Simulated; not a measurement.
# SnMg2, a composed functional: a self-consistent calculation at fixed positions

Program: an electronic-structure code (development build), plane waves with its own PAW datasets. The cell matches entry 1537878 of the Crystallography Open Database, at 1.007 times its volume per atom.

## Input

Lengths are in Å, energies in eV and positions fractional. Keys for the starting density, mixing and convergence are left out.

```yaml
crystal:
  lattice:
    - [0.0, 3.387393, 3.387393]
    - [3.387393, 0.0, 3.387393]
    - [3.387393, 3.387393, 0.0]
  atoms:
    - { symbol: Sn, position: [0.0, 0.0, 0.0] }
    - { symbol: Mg, position: [0.25, 0.25, 0.25] }
    - { symbol: Mg, position: [0.75, 0.75, 0.75] }
kpoints:
  mp_grid: { grid: [5, 5, 5], shift: [0.0, 0.0, 0.0] }
magnetization:
  spin_polarized: false
scf:
  occupations: { method: fermi_dirac }
  lower_state_search: "off"
hamiltonian:
  pseudopotentials: { kind: paw }
  xc: { exchange: { rpw86: 0.14, pbe: 0.86 }, correlation: pbe }
basis:
  ecutwfc: 420
```

## Result

- Free energy: -9881.9705 eV per cell, -3293.9902 eV per atom (its zero depends on the PAW datasets)
- Energy extrapolated to zero smearing: -9881.9611 eV per cell
- Valence electrons: 34
- k-points at the start of the run: 10
- Spin: not polarised

Electrons near each atom are the smooth valence density's integral over a sphere (radii in Å: Sn 1.40, Mg 1.40). The spheres may overlap, only waves up to 11 Å⁻¹ are summed, and the values aren't ionic charges.

| Atom | Electrons |
|---|---|
| Sn 1 | 12.43 |
| Mg 2 | 8.87 |
| Mg 3 | 8.87 |

Long-wave Fourier components of the smooth valence density, as its integral over the cell times exp(-iG·r), in electrons:

| h k l | d, Å | Re | Im |
|---|---|---|---|
| 0 1 0 | 3.911 | 10.0 | 0.00 |
| 1 0 0 | 3.911 | 10.0 | 0.00 |
| 0 0 1 | 3.911 | 10.0 | 0.00 |
| 1 1 1 | 3.911 | 10.0 | 0.00 |
| 1 1 0 | 3.387 | -5.79 | 0.00 |
| 0 1 1 | 3.387 | -5.79 | 0.00 |
| 1 0 1 | 3.387 | -5.79 | 0.00 |
| 1 -1 0 | 2.395 | 19.1 | 0.00 |
| 0 1 -1 | 2.395 | 19.1 | 0.00 |
| 1 0 -1 | 2.395 | 19.1 | 0.00 |
| 1 2 1 | 2.395 | 19.1 | 0.00 |
| 2 1 1 | 2.395 | 19.1 | 0.00 |
| 1 1 2 | 2.395 | 19.1 | 0.00 |
| 0 2 1 | 2.043 | 5.24 | 0.00 |

This state isn't known to be the ground state.
